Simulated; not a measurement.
# NiNaO2, HSE06: a self-consistent calculation at fixed positions

Program: an electronic-structure code (development build), plane waves with its own PAW datasets. The cell is a known structure type with other elements put in, then strained and with its atoms displaced. It was generated, and needn't be a real material.

## Input

Lengths are in Å, energies in eV and positions fractional. Keys for the starting density, mixing and convergence are left out.

```yaml
crystal:
  lattice:
    - [1.431608, 2.64138, 0.075352]
    - [-1.427286, 2.638885, 0.063987]
    - [0.019259, -1.61356, 5.221515]
  atoms:
    - { symbol: Ni, position: [0.512314, 0.489777, 0.491033], spin: 2.0 }
    - { symbol: Na, position: [0.985844, 0.002239, 0.001284], spin: 0.0 }
    - { symbol: O, position: [0.240805, 0.2276, 0.703273], spin: 0.0 }
    - { symbol: O, position: [0.754288, 0.769205, 0.294305], spin: 0.0 }
kpoints:
  mp_grid: { grid: [4, 4, 2], shift: [0, 0, 0] }
magnetization:
  spin_polarized: true
scf:
  occupations: { method: fermi_dirac }
hamiltonian:
  pseudopotentials: { kind: paw }
  xc: hse06
basis:
  ecutwfc: 420
```

## Result

The hybrid ran on the mesh above. Its free energy and density were then corrected to a 7×7×4 mesh, by adding the change that a PBE run showed between the two meshes.

- Free energy: -8458.4922 eV per cell, -2114.6231 eV per atom (its zero depends on the PAW datasets)
- Valence electrons: 39
- k-points at the start of the run: 20
- Spin: collinear
- Total spin moment of the cell: about 1.0 μB

Electrons near each atom are the smooth valence density's integral over a sphere (radii in Å: Ni 1.38, Na 1.40, O 0.95). The spheres may overlap, only waves up to 11 Å⁻¹ are summed, and the values aren't ionic charges. The spin moments are the program's own, from other spheres that don't overlap.

| Atom | Electrons | Spin moment, μB |
|---|---|---|
| Ni 1 | 17.94 | 1.05 |
| Na 2 | 8.62 | 0.00 |
| O 3 | 5.66 | -0.06 |
| O 4 | 5.70 | -0.02 |

Long-wave Fourier components of the smooth valence density, as its integral over the cell times exp(-iG·r), in electrons:

| h k l | d, Å | Re | Im |
|---|---|---|---|
| 0 0 1 | 5.262 | -11.2 | -0.98 |
| 0 0 2 | 2.631 | 11.8 | 1.21 |
| 1 1 -1 | 2.579 | -5.27 | 1.38 |
| 1 1 0 | 2.543 | 10.6 | 0.10 |
| 1 0 0 | 2.496 | -5.67 | 1.50 |
| 0 1 0 | 2.488 | -4.97 | -0.84 |
| 0 1 -1 | 2.381 | 10.5 | 0.04 |
| 1 0 -1 | 2.374 | 10.4 | -1.05 |
| 1 0 1 | 2.153 | 22.8 | 0.36 |
| 1 1 -2 | 2.140 | 22.6 | -0.81 |
| 0 1 1 | 2.138 | 22.6 | 1.31 |
| 1 1 1 | 2.080 | -2.52 | 0.01 |
| 0 1 -2 | 1.948 | -2.54 | 0.48 |
| 1 0 -2 | 1.936 | -1.95 | 2.48 |

This state isn't known to be the ground state.
